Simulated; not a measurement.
# La2In2Pd4, PBEsol: a self-consistent calculation at fixed positions

Program: an electronic-structure code (development build), plane waves with its own PAW datasets. The cell is strained, with displaced atoms. It was generated, and needn't be a real material.

## Input

Lengths are in Å, energies in eV and positions fractional. Keys for the starting density, mixing and convergence are left out.

```yaml
crystal:
  lattice:
    - [2.228782, 4.161269, 0.008831]
    - [-2.227594, 4.160583, -0.039377]
    - [0.09709, -0.035518, 9.657033]
  atoms:
    - { symbol: La, position: [0.361304, 0.34925, 0.245598] }
    - { symbol: La, position: [0.647641, 0.662576, 0.744712] }
    - { symbol: In, position: [0.008789, 0.999618, 0.033395] }
    - { symbol: In, position: [0.9289, 0.034842, 0.500355] }
    - { symbol: Pd, position: [0.293715, 0.366231, 0.564786], spin: 1, spin_axis: [0.27344, 0.42175, 0.8645] }
    - { symbol: Pd, position: [0.610052, 0.762889, 0.084034], spin: 1, spin_axis: [0.60523, -0.3424, -0.71865] }
    - { symbol: Pd, position: [0.307397, 0.392546, 0.961405], spin: 1, spin_axis: [-0.88974, 0.42711, 0.16108] }
    - { symbol: Pd, position: [0.73325, 0.598198, 0.411758], spin: 1, spin_axis: [0.32607, 0.91673, -0.23084] }
kpoints:
  mp_grid: { grid: [5, 5, 2], shift: [0.0, 0.0, 0.0] }
magnetization:
  noncollinear: true
  spin_orbit: false
scf:
  occupations: { method: fermi_dirac }
hamiltonian:
  pseudopotentials: { kind: paw }
  xc: pbesol
basis:
  ecutwfc: 420
```

## Result

- Free energy: -51004.5172 eV per cell, -6375.5647 eV per atom (its zero depends on the PAW datasets)
- Energy extrapolated to zero smearing: -51004.4402 eV per cell
- Valence electrons: 120
- k-points at the start of the run: 50
- Spin: spinor wavefunctions, with every site's spin moment under 0.01 μB

Electrons near each atom are the smooth valence density's integral over a sphere (radii in Å: La 1.40, In 1.40, Pd 1.40). The spheres may overlap, only waves up to 11 Å⁻¹ are summed, and the values aren't ionic charges.

| Atom | Electrons |
|---|---|
| La 1 | 8.33 |
| La 2 | 8.12 |
| In 3 | 11.75 |
| In 4 | 11.71 |
| Pd 5 | 17.37 |
| Pd 6 | 17.44 |
| Pd 7 | 17.40 |
| Pd 8 | 17.39 |

Long-wave Fourier components of the smooth valence density, as the integral over the cell of the density times exp(-iG·r), in electrons:

| h k l | d, Å | Re | Im |
|---|---|---|---|
| 0 0 1 | 9.655 | 0.81 | -9.34 |
| 0 0 2 | 4.828 | 43.4 | -8.71 |
| 1 1 0 | 4.161 | -14.0 | 4.93 |
| 1 0 0 | 3.929 | -10.6 | -0.08 |
| 0 1 0 | 3.927 | -18.6 | 1.03 |
| 1 1 -1 | 3.831 | 8.48 | -0.33 |
| 1 1 1 | 3.811 | -8.25 | 3.41 |
| 0 1 -1 | 3.666 | 0.51 | 9.95 |
| 1 0 1 | 3.658 | 2.58 | -7.04 |
| 1 0 -1 | 3.620 | -19.1 | -10.5 |
| 0 1 1 | 3.611 | 16.1 | 5.27 |
| 0 0 3 | 3.218 | 4.52 | -9.37 |
| 1 1 -2 | 3.163 | -0.80 | 7.46 |
| 1 1 2 | 3.140 | 6.75 | 11.3 |

This state isn't known to be the ground state.
